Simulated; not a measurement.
# Pr4Ag4Sn3Mn, PBE: a self-consistent calculation at fixed positions

Program: an electronic-structure code (development build), plane waves with its own PAW datasets. The cell is a crystal's, with a point defect. It was generated, and needn't be a real material.

## Input

Lengths are in Å, energies in eV and positions fractional. Keys for the starting density, mixing and convergence are left out.

```yaml
crystal:
  lattice:
    - [7.59391, 0.079323, 0.090913]
    - [0.049663, 4.522008, 0.019747]
    - [0.097043, 0.033667, 7.936177]
  atoms:
    - { symbol: Pr, position: [0.015868, 0.253234, 0.687703] }
    - { symbol: Pr, position: [0.480831, 0.771147, 0.185583] }
    - { symbol: Pr, position: [0.520875, 0.280363, 0.78049] }
    - { symbol: Pr, position: [0.988703, 0.754016, 0.307435] }
    - { symbol: Ag, position: [0.174659, 0.25434, 0.093097] }
    - { symbol: Ag, position: [0.291884, 0.757988, 0.566722] }
    - { symbol: Ag, position: [0.710158, 0.26103, 0.421705] }
    - { symbol: Ag, position: [0.786552, 0.807427, 0.896878] }
    - { symbol: Sn, position: [0.316875, 0.255164, 0.429277] }
    - { symbol: Sn, position: [0.186079, 0.749479, 0.919078] }
    - { symbol: Sn, position: [0.803995, 0.280474, 0.087958] }
    - { symbol: Mn, position: [0.688217, 0.777717, 0.577273] }
kpoints:
  mp_grid: { grid: [3, 4, 3], shift: [0.0, 0.5, 0.0] }
magnetization:
  spin_polarized: false
scf:
  occupations: { method: fermi_dirac }
  lower_state_search: "off"
hamiltonian:
  pseudopotentials: { kind: paw }
  xc: pbe
basis:
  ecutwfc: 420
```

## Result

- Free energy: -80071.6097 eV per cell, -6672.6341 eV per atom (its zero depends on the PAW datasets)
- Energy extrapolated to zero smearing: -80070.6508 eV per cell
- Valence electrons: 185
- k-points at the start of the run: 18
- Spin: not polarised

Electrons near each atom are the smooth valence density's integral over a sphere (radii in Å: Pr 1.40, Ag 1.40, Sn 1.40, Mn 1.40). The spheres may overlap, only waves up to 11 Å⁻¹ are summed, and the values aren't ionic charges.

| Atom | Electrons |
|---|---|
| Pr 1 | 10.44 |
| Pr 2 | 10.42 |
| Pr 3 | 10.44 |
| Pr 4 | 10.45 |
| Ag 5 | 18.28 |
| Ag 6 | 18.36 |
| Ag 7 | 18.27 |
| Ag 8 | 18.24 |
| Sn 9 | 12.58 |
| Sn 10 | 12.46 |
| Sn 11 | 12.46 |
| Mn 12 | 14.34 |

Long-wave Fourier components of the smooth valence density, as its integral over the cell times exp(-iG·r), in electrons:

| h k l | d, Å | Re | Im |
|---|---|---|---|
| 0 0 1 | 7.934 | -6.65 | 0.98 |
| 1 0 0 | 7.591 | 1.89 | 3.15 |
| 1 0 1 | 5.552 | 16.2 | -2.96 |
| 1 0 -1 | 5.420 | 24.1 | 2.15 |
| 0 1 0 | 4.521 | 4.12 | 1.00 |
| 0 0 2 | 3.967 | 27.0 | -3.74 |
| 0 1 1 | 3.942 | -19.8 | 2.57 |
| 1 1 0 | 3.921 | 1.12 | 0.34 |
| 0 1 -1 | 3.914 | 21.8 | -4.63 |
| 1 -1 0 | 3.849 | -0.59 | 7.44 |
| 2 0 0 | 3.796 | -47.4 | -7.50 |
| 1 0 2 | 3.551 | -18.8 | -2.85 |
| 1 1 1 | 3.543 | -18.1 | -1.76 |
| 1 1 -1 | 3.488 | -5.11 | 0.32 |

This state isn't known to be the ground state.
